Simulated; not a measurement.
# Ge, PBE: a self-consistent calculation at fixed positions

Program: an electronic-structure code (development build), plane waves with its own PAW datasets. The system is an isolated atom, molecule or cluster in a periodic box.

## Input

Lengths are in Å, energies in eV and positions fractional. Keys for the starting density, mixing and convergence are left out.

```yaml
crystal:
  lattice:
    - [6.778902, 0.0, 0.0]
    - [0.0, 9.329211, 0.0]
    - [0.0, 0.0, 9.063306]
  atoms:
    - { symbol: Ge, position: [0.849521, 0.263728, 0.654969] }
kpoints:
  mp_grid: { grid: [1, 1, 1], shift: [0.0, 0.0, 0.0] }
magnetization:
  spin_polarized: false
scf:
  occupations: { method: fermi_dirac }
  lower_state_search: "off"
hamiltonian:
  pseudopotentials: { kind: paw }
  xc: pbe
basis:
  ecutwfc: 420
```

## Result

- Free energy: -4290.8165 eV per cell, -4290.8165 eV per atom (its zero depends on the PAW datasets)
- Energy extrapolated to zero smearing: -4290.6268 eV per cell
- Valence electrons: 14
- k-points at the start of the run: 1
- Spin: not polarised

Electrons near each atom are the smooth valence density's integral over a sphere (radii in Å: Ge 1.40). The spheres may overlap, only waves up to 11 Å⁻¹ are summed, and the values aren't ionic charges.

| Atom | Electrons |
|---|---|
| Ge 1 | 12.32 |

Long-wave Fourier components of the smooth valence density, as its integral over the cell times exp(-iG·r), in electrons:

| h k l | d, Å | Re | Im |
|---|---|---|---|
| 0 1 0 | 9.329 | -1.14 | -13.2 |
| 0 0 1 | 9.063 | -7.43 | 10.9 |
| 1 0 0 | 6.779 | 7.46 | 10.3 |
| 0 1 1 | 6.501 | 11.0 | 6.15 |
| 0 1 -1 | 6.501 | -9.75 | 7.94 |
| 1 1 0 | 5.484 | 9.21 | -7.94 |
| 1 -1 0 | 5.484 | -10.4 | 6.24 |
| 1 0 1 | 5.428 | -12.1 | 0.34 |
| 1 0 -1 | 5.428 | 4.14 | -11.4 |
| 1 1 1 | 4.692 | 1.33 | 11.5 |
| 1 1 -1 | 4.692 | -11.2 | -3.01 |
| 1 -1 1 | 4.692 | 0.67 | -11.6 |
| 1 -1 -1 | 4.692 | 10.5 | 4.89 |
| 0 2 0 | 4.665 | -11.4 | 1.98 |

This state isn't known to be the ground state.
